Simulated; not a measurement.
# Ho2O2Cl2, r2SCAN: a self-consistent calculation at fixed positions

Program: an electronic-structure code (development build), plane waves with its own PAW datasets. The cell matches entry 9009168 of the Crystallography Open Database, at 1.042 times its volume per atom.

## Input

Lengths are in Å, energies in eV and positions fractional. Keys for the starting density, mixing and convergence are left out.

```yaml
crystal:
  lattice:
    - [3.946627, 0.0, 0.0]
    - [0.0, 3.946627, 0.0]
    - [0.0, 0.0, 6.692944]
  atoms:
    - { symbol: Ho, position: [0.0, 0.5, 0.17] }
    - { symbol: Ho, position: [0.5, 0.0, 0.83] }
    - { symbol: O, position: [0.0, 0.0, 0.0] }
    - { symbol: O, position: [0.5, 0.5, 0.0] }
    - { symbol: Cl, position: [0.0, 0.5, 0.63] }
    - { symbol: Cl, position: [0.5, 0.0, 0.37] }
kpoints:
  mp_grid: { grid: [5, 5, 3], shift: [0.5, 0.5, 0.0] }
magnetization:
  spin_polarized: false
scf:
  occupations: { method: fermi_dirac, width: 0.0653 }
  lower_state_search: standard
hamiltonian:
  pseudopotentials: { kind: paw }
  xc: r2scan
basis:
  ecutwfc: 500
```

## Result

- Free energy: -25973.3482 eV per cell, -4328.8914 eV per atom (its zero depends on the PAW datasets)
- Energy extrapolated to zero smearing: -25973.1482 eV per cell
- Valence electrons: 68
- k-points at the start of the run: 38 (the crystal's symmetry wasn't imposed)
- Spin: not polarised

Electrons near each atom are the smooth valence density's integral over a sphere (radii in Å: Ho 1.40, O 0.95, Cl 1.28). The spheres may overlap, only waves up to 11 Å⁻¹ are summed, and the values aren't ionic charges.

| Atom | Electrons |
|---|---|
| Ho 1 | 18.84 |
| Ho 2 | 18.84 |
| O 3 | 5.74 |
| O 4 | 5.74 |
| Cl 5 | 6.26 |
| Cl 6 | 6.26 |

Long-wave Fourier components of the smooth valence density, as its integral over the cell times exp(-iG·r), in electrons:

| h k l | d, Å | Re | Im |
|---|---|---|---|
| 0 0 1 | 6.693 | 21.1 | 0.00 |
| 0 1 1 | 3.400 | 0.00 | 19.4 |
| 0 1 -1 | 3.400 | 0.00 | -19.4 |
| 1 0 1 | 3.400 | 0.00 | -19.4 |
| 1 0 -1 | 3.400 | 0.00 | 19.4 |
| 0 0 2 | 3.346 | -6.15 | 0.00 |
| 1 1 0 | 2.791 | -23.2 | 0.00 |
| 1 -1 0 | 2.791 | -23.2 | 0.00 |
| 1 1 1 | 2.576 | 0.30 | 0.00 |
| 1 1 -1 | 2.576 | 0.36 | 0.00 |
| 1 -1 1 | 2.576 | 0.33 | 0.00 |
| 1 -1 -1 | 2.576 | 0.33 | 0.00 |
| 0 1 2 | 2.552 | 0.00 | 25.6 |
| 0 1 -2 | 2.552 | 0.00 | -25.6 |

This state isn't known to be the ground state.
